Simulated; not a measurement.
# Rh6As4Yb, PBE: a self-consistent calculation at fixed positions

Program: an electronic-structure code (development build), plane waves with its own PAW datasets. The cell matches entry 1522257 of the Crystallography Open Database, at 0.993 times its volume per atom.

## Input

Lengths are in Å, energies in eV and positions fractional. Keys for the starting density, mixing and convergence are left out.

```yaml
crystal:
  lattice:
    - [7.189492, 0.0, 0.0]
    - [-3.594746, 6.226284, 0.0]
    - [0.0, 0.0, 3.7454]
  atoms:
    - { symbol: Rh, position: [0.1996, 0.8004, 0.5] }
    - { symbol: Rh, position: [0.6008, 0.8004, 0.5] }
    - { symbol: Rh, position: [0.1996, 0.3992, 0.5] }
    - { symbol: As, position: [0.8119, 0.1881, 0.5] }
    - { symbol: As, position: [0.3762, 0.1881, 0.5] }
    - { symbol: As, position: [0.8119, 0.6238, 0.5] }
    - { symbol: As, position: [0.3333, 0.6667, 0.0] }
    - { symbol: Yb, position: [0.0, 0.0, 0.0] }
    - { symbol: Rh, position: [0.5345, 0.4655, 0.0] }
    - { symbol: Rh, position: [0.931, 0.4655, 0.0] }
    - { symbol: Rh, position: [0.5345, 0.069, 0.0] }
kpoints:
  mp_grid: { grid: [3, 3, 5], shift: [0.0, 0.0, 0.0] }
magnetization:
  spin_polarized: false
scf:
  occupations: { method: fermi_dirac }
  lower_state_search: "off"
hamiltonian:
  pseudopotentials: { kind: paw }
  xc: pbe
basis:
  ecutwfc: 420
```

## Result

- Free energy: -71644.0721 eV per cell, -6513.0975 eV per atom (its zero depends on the PAW datasets)
- Energy extrapolated to zero smearing: -71643.9369 eV per cell
- Valence electrons: 186
- k-points at the start of the run: 12
- Spin: not polarised

Electrons near each atom are the smooth valence density's integral over a sphere (radii in Å: Rh 1.40, As 1.40, Yb 1.40). The spheres may overlap, only waves up to 11 Å⁻¹ are summed, and the values aren't ionic charges.

| Atom | Electrons |
|---|---|
| Rh 1 | 16.56 |
| Rh 2 | 16.56 |
| Rh 3 | 16.56 |
| As 4 | 14.52 |
| As 5 | 14.52 |
| As 6 | 14.52 |
| As 7 | 14.72 |
| Yb 8 | 22.12 |
| Rh 9 | 16.47 |
| Rh 10 | 16.47 |
| Rh 11 | 16.47 |

Long-wave Fourier components of the smooth valence density, as its integral over the cell times exp(-iG·r), in electrons:

| h k l | d, Å | Re | Im |
|---|---|---|---|
| 0 1 0 | 6.226 | -3.12 | 3.13 |
| 1 0 0 | 6.226 | -3.12 | -3.13 |
| 1 -1 0 | 6.226 | -3.13 | 3.13 |
| 0 0 1 | 3.745 | -4.36 | 0.00 |
| 1 1 0 | 3.595 | 4.92 | 0.00 |
| 1 -2 0 | 3.595 | 4.92 | 0.01 |
| 2 -1 0 | 3.595 | 4.92 | 0.01 |
| 0 1 1 | 3.209 | 1.53 | -3.37 |
| 0 1 -1 | 3.209 | 1.53 | -3.37 |
| 1 0 1 | 3.209 | 1.53 | 3.37 |
| 1 0 -1 | 3.209 | 1.53 | 3.37 |
| 1 -1 1 | 3.209 | 1.53 | -3.37 |
| 1 -1 -1 | 3.209 | 1.53 | -3.37 |
| 0 2 0 | 3.113 | 9.85 | -8.93 |

This state isn't known to be the ground state.
